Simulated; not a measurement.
# V2Fe2, PBE: a self-consistent calculation at fixed positions

Program: an electronic-structure code (development build), plane waves with its own PAW datasets. The cell is disordered. It was generated, and needn't be a real material.

## Input

Lengths are in Å, energies in eV and positions fractional. Keys for the starting density, mixing and convergence are left out.

```yaml
crystal:
  lattice:
    - [3.113195, 0.212872, -0.392656]
    - [0.163417, 3.919986, 0.074399]
    - [0.197152, -0.445723, 4.255369]
  atoms:
    - { symbol: V, position: [0.403695, 0.869368, 0.93269] }
    - { symbol: V, position: [0.945007, 0.393803, 0.796345] }
    - { symbol: Fe, position: [0.905738, 0.146586, 0.278824] }
    - { symbol: Fe, position: [0.339809, 0.60622, 0.410353] }
kpoints:
  mp_grid: { grid: [6, 5, 4], shift: [0.0, 0.5, 0.0] }
magnetization:
  spin_polarized: false
scf:
  occupations: { method: fermi_dirac }
  lower_state_search: "off"
hamiltonian:
  pseudopotentials: { kind: paw }
  xc: pbe
basis:
  ecutwfc: 420
```

## Result

- Free energy: -14783.4530 eV per cell, -3695.8632 eV per atom (its zero depends on the PAW datasets)
- Energy extrapolated to zero smearing: -14783.3315 eV per cell
- Valence electrons: 58
- k-points at the start of the run: 62
- Spin: not polarised

Electrons near each atom are the smooth valence density's integral over a sphere (radii in Å: V 1.40, Fe 1.40). The spheres may overlap, only waves up to 11 Å⁻¹ are summed, and the values aren't ionic charges.

| Atom | Electrons |
|---|---|
| V 1 | 12.66 |
| V 2 | 12.62 |
| Fe 3 | 16.15 |
| Fe 4 | 16.04 |

Long-wave Fourier components of the smooth valence density, as the integral over the cell of the density times exp(-iG·r), in electrons:

| h k l | d, Å | Re | Im |
|---|---|---|---|
| 0 0 1 | 4.255 | -1.47 | -6.33 |
| 0 1 0 | 3.891 | -3.38 | -1.19 |
| 1 0 0 | 3.118 | 4.50 | -5.39 |
| 0 1 -1 | 2.985 | 12.5 | 5.69 |
| 0 1 1 | 2.770 | 6.48 | -5.98 |
| 1 0 -1 | 2.613 | -0.74 | 4.65 |
| 1 1 0 | 2.561 | 14.6 | -13.4 |
| 1 0 1 | 2.427 | 0.02 | 1.79 |
| 1 -1 0 | 2.322 | -13.3 | 22.6 |
| 1 1 -1 | 2.313 | -17.9 | 7.65 |
| 0 0 2 | 2.128 | -5.46 | 18.9 |
| 1 1 1 | 2.093 | -4.05 | -24.7 |
| 1 -1 -1 | 2.050 | -16.8 | 0.59 |
| 1 -1 1 | 2.027 | 4.50 | -14.5 |

This state isn't known to be the ground state. Spin polarisation was switched off, and a magnetic state may lie much lower.
